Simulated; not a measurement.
# Ba2Ta2F12, a composed functional: a self-consistent calculation at fixed positions

Program: an electronic-structure code (development build), plane waves with its own PAW datasets. The cell is a known structure type with other elements put in, at an estimated volume. It was generated, and needn't be a real material.

## Input

Lengths are in Å, energies in eV and positions fractional. Keys for the starting density, mixing and convergence are left out.

```yaml
crystal:
  lattice:
    - [3.848747, 5.690693, 0.0]
    - [3.848747, -5.690693, 0.0]
    - [0.0, 0.0, -5.522834]
  atoms:
    - { symbol: Ba, position: [0.25, 0.75, 0.5584] }
    - { symbol: Ba, position: [0.75, 0.25, 0.4416] }
    - { symbol: Ta, position: [0.25, 0.25, 0.0] }
    - { symbol: Ta, position: [0.75, 0.75, 0.0] }
    - { symbol: F, position: [0.43, 0.57, 0.847] }
    - { symbol: F, position: [0.07, 0.93, 0.847] }
    - { symbol: F, position: [0.57, 0.43, 0.153] }
    - { symbol: F, position: [0.93, 0.07, 0.153] }
    - { symbol: F, position: [0.677, 0.927, 0.753] }
    - { symbol: F, position: [0.823, 0.573, 0.753] }
    - { symbol: F, position: [0.927, 0.677, 0.247] }
    - { symbol: F, position: [0.573, 0.823, 0.247] }
    - { symbol: F, position: [0.323, 0.073, 0.247] }
    - { symbol: F, position: [0.177, 0.427, 0.247] }
    - { symbol: F, position: [0.073, 0.323, 0.753] }
    - { symbol: F, position: [0.427, 0.177, 0.753] }
kpoints:
  mp_grid: { grid: [3, 3, 3], shift: [0.0, 0.0, 0.5] }
magnetization:
  spin_polarized: false
scf:
  occupations: { method: fermi_dirac }
  lower_state_search: "off"
hamiltonian:
  pseudopotentials: { kind: paw }
  xc: { exchange: { b88: 0.61, slater: 0.39 }, correlation: pbe }
basis:
  ecutwfc: 420
```

## Result

- Free energy: -41010.8819 eV per cell, -2563.1801 eV per atom (its zero depends on the PAW datasets)
- Energy extrapolated to zero smearing: -41010.6893 eV per cell
- Valence electrons: 130
- k-points at the start of the run: 8
- Spin: not polarised

Electrons near each atom are the smooth valence density's integral over a sphere (radii in Å: Ba 1.40, Ta 1.40, F 0.96). The spheres may overlap, only waves up to 11 Å⁻¹ are summed, and the values aren't ionic charges.

| Atom | Electrons |
|---|---|
| Ba 1 | 7.34 |
| Ba 2 | 7.34 |
| Ta 3 | 11.35 |
| Ta 4 | 11.35 |
| F 5 | 6.71 |
| F 6 | 6.71 |
| F 7 | 6.71 |
| F 8 | 6.71 |
| F 9 | 6.72 |
| F 10 | 6.72 |
| F 11 | 6.72 |
| F 12 | 6.72 |
| F 13 | 6.72 |
| F 14 | 6.72 |
| F 15 | 6.72 |
| F 16 | 6.72 |

Long-wave Fourier components of the smooth valence density, as its integral over the cell times exp(-iG·r), in electrons:

| h k l | d, Å | Re | Im |
|---|---|---|---|
| 1 -1 0 | 5.691 | 23.2 | 0.00 |
| 0 0 1 | 5.523 | 23.2 | 0.00 |
| 0 1 1 | 4.175 | -1.23 | 0.00 |
| 0 1 -1 | 4.175 | 1.23 | 0.00 |
| 1 0 1 | 4.175 | 1.23 | 0.00 |
| 1 0 -1 | 4.175 | -1.23 | 0.00 |
| 1 -1 1 | 3.963 | 34.9 | 0.00 |
| 1 -1 -1 | 3.963 | 34.9 | 0.00 |
| 1 1 0 | 3.849 | -20.7 | 0.00 |
| 0 2 0 | 3.188 | -7.05 | 0.00 |
| 2 0 0 | 3.188 | -7.05 | 0.00 |
| 1 1 1 | 3.158 | -8.49 | 0.00 |
| 1 1 -1 | 3.158 | -8.49 | 0.00 |
| 1 -2 1 | 2.897 | 4.94 | 0.00 |

This state isn't known to be the ground state.
